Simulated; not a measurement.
# Rb2F6V2, r2SCAN +U: a self-consistent calculation at fixed positions

Program: an electronic-structure code (development build), plane waves with its own PAW datasets. The cell matches entry 4344528 of the Crystallography Open Database, at 1.011 times its volume per atom.

## Input

Lengths are in Å, energies in eV and positions fractional. Keys for the starting density, mixing and convergence are left out.

```yaml
crystal:
  lattice:
    - [4.197566, 0.0, 0.0]
    - [0.0, 8.395132, 0.0]
    - [0.0, 0.0, 4.197566]
  atoms:
    - { symbol: Rb, position: [0.0, 0.0, 0.0] }
    - { symbol: Rb, position: [0.0, 0.5, 0.0] }
    - { symbol: F, position: [0.5, 0.25, 0.0] }
    - { symbol: F, position: [0.5, 0.75, 0.0] }
    - { symbol: F, position: [0.0, 0.25, 0.5] }
    - { symbol: F, position: [0.0, 0.75, 0.5] }
    - { symbol: F, position: [0.5, 0.0, 0.5] }
    - { symbol: F, position: [0.5, 0.5, 0.5] }
    - { symbol: V, position: [0.5, 0.25, 0.5], spin: 2.0 }
    - { symbol: V, position: [0.5, 0.75, 0.5], spin: -2.0 }
kpoints:
  mp_grid: { grid: [4, 2, 4], shift: [0.5, 0.0, 0.5] }
magnetization:
  spin_polarized: true
scf:
  occupations: { method: fermi_dirac }
hamiltonian:
  pseudopotentials: { kind: paw }
  xc: r2scan
  hubbard:
    projectors: all-electron-ortho-atomic
    sites: [{ species: V, l: d, u_eff: 6.81 }]
    double_counting: amf
basis:
  ecutwfc: 500
```

## Result

- Free energy: -17271.6138 eV per cell, -1727.1614 eV per atom (its zero depends on the PAW datasets)
- Energy extrapolated to zero smearing: -17271.6138 eV per cell
- Valence electrons: 86
- k-points at the start of the run: 16 (the crystal's symmetry wasn't imposed)
- Spin: collinear
- Total spin moment of the cell: about 0.0 μB

Electrons near each atom are the smooth valence density's integral over a sphere (radii in Å: Rb 1.40, F 0.96, V 1.40). The spheres may overlap, only waves up to 11 Å⁻¹ are summed, and the values aren't ionic charges. The spin moments are the program's own, from other spheres that don't overlap.

| Atom | Electrons | Spin moment, μB |
|---|---|---|
| Rb 1 | 7.47 | 0.00 |
| Rb 2 | 7.47 | 0.00 |
| F 3 | 6.77 | 0.05 |
| F 4 | 6.77 | -0.05 |
| F 5 | 6.77 | 0.01 |
| F 6 | 6.77 | -0.01 |
| F 7 | 6.77 | 0.00 |
| F 8 | 6.77 | 0.00 |
| V 9 | 12.12 | 0.75 |
| V 10 | 12.12 | -0.75 |

Long-wave Fourier components of the smooth valence density, as its integral over the cell times exp(-iG·r), in electrons:

| h k l | d, Å | Re | Im |
|---|---|---|---|
| 0 0 1 | 4.198 | -20.9 | 0.00 |
| 0 2 0 | 4.198 | -20.9 | 0.00 |
| 1 0 0 | 4.198 | -20.9 | 0.00 |
| 0 2 1 | 2.968 | 13.8 | 0.00 |
| 0 2 -1 | 2.968 | 13.8 | 0.00 |
| 1 0 1 | 2.968 | 13.8 | 0.00 |
| 1 0 -1 | 2.968 | 13.8 | 0.00 |
| 1 2 0 | 2.968 | 13.8 | 0.00 |
| 1 -2 0 | 2.968 | 13.8 | 0.00 |
| 1 2 1 | 2.424 | 20.6 | 0.00 |
| 1 2 -1 | 2.424 | 20.6 | 0.00 |
| 1 -2 1 | 2.424 | 20.6 | 0.00 |
| 1 -2 -1 | 2.424 | 20.6 | 0.00 |
| 0 0 2 | 2.099 | 41.9 | 0.00 |

This state isn't known to be the ground state.
